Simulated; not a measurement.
# Bi2Rb2F12, a composed functional: a self-consistent calculation at fixed positions

Program: an electronic-structure code (development build), plane waves with its own PAW datasets. The cell is a slab in vacuum. It was generated, and needn't be a real material.

## Input

Lengths are in Å, energies in eV and positions fractional. Keys for the starting density, mixing and convergence are left out.

```yaml
crystal:
  lattice:
    - [5.234459, 0.0, 0.0]
    - [-0.55719, 5.188294, 0.0]
    - [0.0, 0.0, 26.7429763]
  atoms:
    - { symbol: Bi, position: [0.994882, 0.991354, 0.31784046] }
    - { symbol: Bi, position: [0.858086, 0.883159, 0.51021193] }
    - { symbol: Rb, position: [0.433888, 0.436823, 0.41277004] }
    - { symbol: Rb, position: [0.287784, 0.305444, 0.60569437] }
    - { symbol: F, position: [0.006479, 0.589083, 0.46816072] }
    - { symbol: F, position: [0.859724, 0.472152, 0.66374149] }
    - { symbol: F, position: [0.691082, 0.999446, 0.45727204] }
    - { symbol: F, position: [0.548722, 0.867133, 0.64982471] }
    - { symbol: F, position: [0.694276, 0.767224, 0.3346092] }
    - { symbol: F, position: [0.574117, 0.64252, 0.53100999] }
    - { symbol: F, position: [0.86958, 0.254093, 0.35858368] }
    - { symbol: F, position: [0.728884, 0.112439, 0.55080513] }
    - { symbol: F, position: [0.162785, 0.857888, 0.37346207] }
    - { symbol: F, position: [0.026372, 0.724496, 0.56676228] }
    - { symbol: F, position: [0.159048, 0.089386, 0.48816572] }
    - { symbol: F, position: [0.038815, 0.956666, 0.68215954] }
kpoints:
  mp_grid: { grid: [4, 4, 1], shift: [0.5, 0.0, 0.0] }
magnetization:
  spin_polarized: false
scf:
  occupations: { method: gaussian, width: 0.0139 }
  lower_state_search: "off"
hamiltonian:
  pseudopotentials: { kind: paw }
  xc: { exchange: pbe, correlation: lyp }
efield:
  axis: 3
  dipole_correction: true
basis:
  ecutwfc: 420
```

## Result

- Free energy: -40998.7508 eV per cell, -2562.4219 eV per atom (its zero depends on the PAW datasets)
- Energy extrapolated to zero smearing: -40998.7495 eV per cell
- Valence electrons: 132
- k-points at the start of the run: 8
- Spin: not polarised

Electrons near each atom are the smooth valence density's integral over a sphere (radii in Å: Bi 1.40, Rb 1.40, F 0.96). The spheres may overlap, only waves up to 11 Å⁻¹ are summed, and the values aren't ionic charges.

| Atom | Electrons |
|---|---|
| Bi 1 | 13.37 |
| Bi 2 | 14.18 |
| Rb 3 | 7.42 |
| Rb 4 | 7.41 |
| F 5 | 6.67 |
| F 6 | 6.34 |
| F 7 | 6.83 |
| F 8 | 6.35 |
| F 9 | 6.74 |
| F 10 | 6.73 |
| F 11 | 6.74 |
| F 12 | 6.82 |
| F 13 | 6.74 |
| F 14 | 6.69 |
| F 15 | 6.75 |
| F 16 | 6.29 |

Long-wave Fourier components of the smooth valence density, as its integral over the cell times exp(-iG·r), in electrons:

| h k l | d, Å | Re | Im |
|---|---|---|---|
| 0 0 1 | 26.743 | -99.3 | -7.31 |
| 0 0 2 | 13.371 | 31.7 | 5.46 |
| 0 0 3 | 8.914 | 12.5 | 3.73 |
| 0 0 4 | 6.686 | -6.46 | -10.8 |
| 0 0 5 | 5.349 | -24.4 | 10.4 |
| 1 0 0 | 5.205 | 28.2 | 19.4 |
| 0 1 0 | 5.188 | 26.4 | 17.3 |
| 1 0 1 | 5.109 | -15.6 | -22.2 |
| 1 0 -1 | 5.109 | -19.3 | -7.77 |
| 0 1 1 | 5.093 | -16.6 | -21.6 |
| 0 1 -1 | 5.093 | -17.4 | -4.94 |
| 1 0 2 | 4.850 | -2.16 | 13.3 |
| 1 0 -2 | 4.850 | -1.51 | -0.44 |
| 0 1 2 | 4.837 | 0.83 | 12.5 |

This state isn't known to be the ground state.
